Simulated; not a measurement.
# O2, r2SCAN: a self-consistent calculation at fixed positions

Program: an electronic-structure code (development build), plane waves with its own PAW datasets. The system is an isolated atom, molecule or cluster in a periodic box.

## Input

Lengths are in Å, energies in eV and positions fractional. Keys for the starting density, mixing and convergence are left out.

```yaml
crystal:
  lattice:
    - [12.362135, 0.0, 0.0]
    - [0.0, 9.356814, 0.0]
    - [0.0, 0.0, 8.811626]
  atoms:
    - { symbol: O, position: [0.438522, 0.244909, 0.946784] }
    - { symbol: O, position: [0.349444, 0.271133, 0.962584] }
kpoints:
  mp_grid: { grid: [1, 1, 1], shift: [0.0, 0.0, 0.0] }
magnetization:
  spin_polarized: false
scf:
  occupations: { method: cold, width: 0.013 }
  lower_state_search: "off"
hamiltonian:
  pseudopotentials: { kind: paw }
  xc: r2scan
basis:
  ecutwfc: 500
```

## Result

- Free energy: -1130.0569 eV per cell, -565.0284 eV per atom (its zero depends on the PAW datasets)
- Energy extrapolated to zero smearing: -1130.0540 eV per cell
- Valence electrons: 12
- k-points at the start of the run: 1
- Spin: not polarised

Electrons near each atom are the smooth valence density's integral over a sphere (radii in Å: O 0.95). The spheres may overlap, only waves up to 11 Å⁻¹ are summed, and the values aren't ionic charges.

| Atom | Electrons |
|---|---|
| O 1 | 6.17 |
| O 2 | 6.17 |

Long-wave Fourier components of the smooth valence density, as its integral over the cell times exp(-iG·r), in electrons:

| h k l | d, Å | Re | Im |
|---|---|---|---|
| 1 0 0 | 12.362 | -8.85 | -6.96 |
| 0 1 0 | 9.357 | -0.58 | -11.5 |
| 0 0 1 | 8.812 | 11.0 | 3.22 |
| 1 1 0 | 7.461 | -6.40 | 9.04 |
| 1 -1 0 | 7.461 | 6.92 | -7.95 |
| 1 0 1 | 7.175 | -6.36 | -8.90 |
| 1 0 -1 | 7.175 | -9.86 | -3.95 |
| 0 1 1 | 6.415 | 2.55 | -10.7 |
| 0 1 -1 | 6.415 | -3.64 | -10.5 |
| 2 0 0 | 6.181 | 2.19 | 8.99 |
| 1 1 1 | 5.694 | -8.40 | 6.66 |
| 1 1 -1 | 5.694 | -3.41 | 9.93 |
| 1 -1 1 | 5.694 | 8.67 | -5.55 |
| 1 -1 -1 | 5.694 | 4.14 | -8.99 |

This state isn't known to be the ground state.
